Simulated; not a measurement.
# V2P2, a composed functional: a self-consistent calculation at fixed positions

Program: an electronic-structure code (development build), plane waves with its own PAW datasets. The cell is a known structure type with other elements put in, at an estimated volume. It was generated, and needn't be a real material.

## Input

Lengths are in Å, energies in eV and positions fractional. Keys for the starting density, mixing and convergence are left out.

```yaml
crystal:
  lattice:
    - [0.0, 3.20267, 0.0]
    - [3.20267, 0.0, 0.0]
    - [1.601335, 1.601335, -5.477239]
  atoms:
    - { symbol: V, position: [0.0, 0.0, 0.0] }
    - { symbol: V, position: [0.75, 0.25, 0.5] }
    - { symbol: P, position: [0.5, 0.5, 0.0] }
    - { symbol: P, position: [0.25, 0.75, 0.5] }
kpoints:
  mp_grid: { grid: [6, 6, 4], shift: [0.5, 0.5, 0.0] }
magnetization:
  spin_polarized: false
scf:
  occupations: { method: fermi_dirac }
  lower_state_search: "off"
hamiltonian:
  pseudopotentials: { kind: paw }
  xc: { exchange: r2scan, correlation: pbe }
basis:
  ecutwfc: 500
```

## Result

- Free energy: -7352.7660 eV per cell, -1838.1915 eV per atom (its zero depends on the PAW datasets)
- Energy extrapolated to zero smearing: -7352.7182 eV per cell
- Valence electrons: 36
- k-points at the start of the run: 45
- Spin: not polarised

Electrons near each atom are the smooth valence density's integral over a sphere (radii in Å: V 1.40, P 1.39). The spheres may overlap, only waves up to 11 Å⁻¹ are summed, and the values aren't ionic charges.

| Atom | Electrons |
|---|---|
| V 1 | 12.64 |
| V 2 | 12.64 |
| P 3 | 5.05 |
| P 4 | 5.05 |

Long-wave Fourier components of the smooth valence density, as the integral over the cell of the density times exp(-iG·r), in electrons:

| h k l | d, Å | Re | Im |
|---|---|---|---|
| 0 1 0 | 3.074 | 6.63 | -6.63 |
| 0 1 1 | 3.074 | 6.63 | 6.63 |
| 1 0 0 | 3.074 | 6.63 | 6.63 |
| 1 0 1 | 3.074 | 6.63 | -6.63 |
| 0 0 2 | 2.739 | 18.5 | 0.00 |
| 0 1 2 | 2.408 | 5.96 | -5.96 |
| 0 1 -1 | 2.408 | 5.96 | 5.96 |
| 1 0 2 | 2.408 | 5.96 | 5.96 |
| 1 0 -1 | 2.408 | 5.96 | -5.96 |
| 1 1 0 | 2.093 | 12.7 | 0.00 |
| 1 1 2 | 2.093 | 12.7 | 0.00 |
| 1 -1 1 | 2.093 | 12.7 | 0.00 |
| 1 -1 -1 | 2.093 | 12.7 | 0.00 |
| 0 1 3 | 1.808 | 4.88 | 4.88 |

This state isn't known to be the ground state.
